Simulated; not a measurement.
# GeAs, r2SCAN: a self-consistent calculation at fixed positions

Program: an electronic-structure code (development build), plane waves with its own PAW datasets. The cell is a known structure type with other elements put in, at an estimated volume. It was generated, and needn't be a real material.

## Input

Lengths are in Å, energies in eV and positions fractional. Keys for the starting density, mixing and convergence are left out.

```yaml
crystal:
  lattice:
    - [0.0, 2.686113, 2.686113]
    - [2.686113, 0.0, 2.686113]
    - [2.686113, 2.686113, 0.0]
  atoms:
    - { symbol: Ge, position: [0.0, 0.0, 0.0] }
    - { symbol: As, position: [0.5, 0.5, 0.5] }
kpoints:
  mp_grid: { grid: [6, 6, 6], shift: [0.0, 0.0, 0.0] }
magnetization:
  spin_polarized: false
scf:
  occupations: { method: fermi_dirac }
  lower_state_search: "off"
hamiltonian:
  pseudopotentials: { kind: paw }
  xc: r2scan
basis:
  ecutwfc: 500
```

## Result

- Free energy: -9167.1908 eV per cell, -4583.5954 eV per atom (its zero depends on the PAW datasets)
- Energy extrapolated to zero smearing: -9167.1785 eV per cell
- Valence electrons: 29
- k-points at the start of the run: 16
- Spin: not polarised

Electrons near each atom are the smooth valence density's integral over a sphere (radii in Å: Ge 1.40, As 1.40). The spheres may overlap, only waves up to 11 Å⁻¹ are summed, and the values aren't ionic charges.

| Atom | Electrons |
|---|---|
| Ge 1 | 12.90 |
| As 2 | 14.16 |

Long-wave Fourier components of the smooth valence density, as the integral over the cell of the density times exp(-iG·r), in electrons:

| h k l | d, Å | Re | Im |
|---|---|---|---|
| 0 0 1 | 3.102 | -0.46 | 0.00 |
| 0 1 0 | 3.102 | -0.46 | 0.00 |
| 1 0 0 | 3.102 | -0.46 | 0.00 |
| 1 1 1 | 3.102 | -0.46 | 0.00 |
| 0 1 1 | 2.686 | 18.3 | 0.00 |
| 1 0 1 | 2.686 | 18.3 | 0.00 |
| 1 1 0 | 2.686 | 18.3 | 0.00 |
| 0 1 -1 | 1.899 | 13.7 | 0.00 |
| 1 0 -1 | 1.899 | 13.7 | 0.00 |
| 1 1 2 | 1.899 | 13.7 | 0.00 |
| 1 2 1 | 1.899 | 13.7 | 0.00 |
| 1 -1 0 | 1.899 | 13.7 | 0.00 |
| 2 1 1 | 1.899 | 13.7 | 0.00 |
| 0 1 2 | 1.620 | 0.46 | 0.00 |

This state isn't known to be the ground state.
